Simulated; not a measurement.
# Pt2Ge, PBE: a self-consistent calculation at fixed positions

Program: an electronic-structure code (development build), plane waves with its own PAW datasets. The system is an isolated atom, molecule or cluster in a periodic box.

## Input

Lengths are in Å, energies in eV and positions fractional. Keys for the starting density, mixing and convergence are left out.

```yaml
crystal:
  lattice:
    - [11.530127, 0.0, 0.0]
    - [0.0, 10.527143, 0.0]
    - [0.0, 0.0, 11.291537]
  atoms:
    - { symbol: Pt, position: [0.606126421, 0.495645754, 0.597803862] }
    - { symbol: Ge, position: [0.530587971, 0.568599735, 0.402196138] }
    - { symbol: Pt, position: [0.393873579, 0.431400265, 0.484196222] }
kpoints:
  mp_grid: { grid: [1, 1, 1], shift: [0.0, 0.0, 0.0] }
magnetization:
  spin_polarized: false
scf:
  occupations: { method: fermi_dirac }
  lower_state_search: "off"
hamiltonian:
  pseudopotentials: { kind: paw }
  xc: pbe
basis:
  ecutwfc: 420
```

## Result

- Free energy: -29335.0033 eV per cell, -9778.3344 eV per atom (its zero depends on the PAW datasets)
- Energy extrapolated to zero smearing: -29334.9574 eV per cell
- Valence electrons: 50
- k-points at the start of the run: 1
- Spin: not polarised

Electrons near each atom are the smooth valence density's integral over a sphere (radii in Å: Pt 1.40, Ge 1.40). The spheres may overlap, only waves up to 11 Å⁻¹ are summed, and the values aren't ionic charges.

| Atom | Electrons |
|---|---|
| Pt 1 | 16.68 |
| Ge 2 | 12.77 |
| Pt 3 | 16.75 |

Long-wave Fourier components of the smooth valence density, as its integral over the cell times exp(-iG·r), in electrons:

| h k l | d, Å | Re | Im |
|---|---|---|---|
| 1 0 0 | 11.530 | -40.6 | 2.58 |
| 0 0 1 | 11.291 | -42.4 | 0.55 |
| 0 1 0 | 10.527 | -45.0 | -2.07 |
| 1 0 1 | 8.067 | 28.9 | 0.78 |
| 1 0 -1 | 8.067 | 39.8 | -1.33 |
| 1 1 0 | 7.774 | 31.6 | -2.61 |
| 1 -1 0 | 7.774 | 41.5 | -3.67 |
| 0 1 1 | 7.700 | 40.8 | 1.56 |
| 0 1 -1 | 7.700 | 35.5 | 4.11 |
| 1 1 1 | 6.403 | -23.6 | 0.45 |
| 1 1 -1 | 6.403 | -28.9 | -1.22 |
| 1 -1 1 | 6.403 | -27.6 | 0.81 |
| 1 -1 -1 | 6.403 | -43.3 | 3.76 |
| 2 0 0 | 5.765 | 19.0 | -4.59 |

This state isn't known to be the ground state.
